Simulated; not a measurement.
# Au2Tl2Cl8, r2SCAN: a self-consistent calculation at fixed positions

Program: an electronic-structure code (development build), plane waves with its own PAW datasets. The cell is a slab in vacuum. It was generated, and needn't be a real material.

## Input

Lengths are in Å, energies in eV and positions fractional. Keys for the starting density, mixing and convergence are left out.

```yaml
crystal:
  lattice:
    - [6.809011, 0.0, 0.0]
    - [-2.581898, -5.10006, 0.0]
    - [0.0, 0.0, 20.200646]
  atoms:
    - { symbol: Au, position: [0.594736, 0.065224, 0.139969] }
    - { symbol: Au, position: [0.763939, 0.64478, 0.365252] }
    - { symbol: Tl, position: [0.16915, 0.321797, 0.250796] }
    - { symbol: Tl, position: [0.011523, 0.791974, 0.024096] }
    - { symbol: Cl, position: [0.241281, 0.85721, 0.166858] }
    - { symbol: Cl, position: [0.100119, 0.791074, 0.330453] }
    - { symbol: Cl, position: [0.946178, 0.239419, 0.101551] }
    - { symbol: Cl, position: [0.401766, 0.483167, 0.39321] }
    - { symbol: Cl, position: [0.675455, 0.796539, 0.201081] }
    - { symbol: Cl, position: [0.665649, 0.299958, 0.292985] }
    - { symbol: Cl, position: [0.514808, 0.307956, 0.071077] }
    - { symbol: Cl, position: [0.845375, 0.979969, 0.428112] }
kpoints:
  mp_grid: { grid: [3, 4, 1], shift: [0.5, 0.0, 0.0] }
magnetization:
  spin_polarized: false
scf:
  occupations: { method: fermi_dirac }
  lower_state_search: "off"
hamiltonian:
  pseudopotentials: { kind: paw }
  xc: r2scan
basis:
  ecutwfc: 500
```

## Result

- Free energy: -57919.5321 eV per cell, -4826.6277 eV per atom (its zero depends on the PAW datasets)
- Energy extrapolated to zero smearing: -57919.5064 eV per cell
- Valence electrons: 120
- k-points at the start of the run: 7
- Spin: not polarised

Electrons near each atom are the smooth valence density's integral over a sphere (radii in Å: Au 1.40, Tl 1.40, Cl 1.28). The spheres may overlap, only waves up to 11 Å⁻¹ are summed, and the values aren't ionic charges.

| Atom | Electrons |
|---|---|
| Au 1 | 18.24 |
| Au 2 | 18.27 |
| Tl 3 | 11.11 |
| Tl 4 | 11.08 |
| Cl 5 | 6.29 |
| Cl 6 | 6.34 |
| Cl 7 | 6.27 |
| Cl 8 | 6.23 |
| Cl 9 | 6.27 |
| Cl 10 | 6.25 |
| Cl 11 | 6.33 |
| Cl 12 | 6.33 |

Long-wave Fourier components of the smooth valence density, as the integral over the cell of the density times exp(-iG·r), in electrons:

| h k l | d, Å | Re | Im |
|---|---|---|---|
| 0 0 1 | 20.201 | 12.3 | -82.9 |
| 0 0 2 | 10.100 | -12.4 | -3.69 |
| 0 0 3 | 6.734 | 9.42 | -26.6 |
| 1 0 0 | 6.075 | 1.20 | 20.5 |
| 1 0 1 | 5.817 | 11.6 | -1.90 |
| 1 0 -1 | 5.817 | -14.3 | -10.6 |
| 1 -1 0 | 5.242 | 6.57 | -11.8 |
| 1 0 2 | 5.206 | 0.81 | 16.0 |
| 1 0 -2 | 5.206 | 14.7 | -8.18 |
| 0 1 0 | 5.100 | 6.18 | 5.76 |
| 1 -1 1 | 5.074 | -24.1 | -6.45 |
| 1 -1 -1 | 5.074 | -18.7 | -2.21 |
| 0 0 4 | 5.050 | -24.1 | -4.54 |
| 0 1 1 | 4.945 | 17.3 | -11.6 |

This state isn't known to be the ground state.
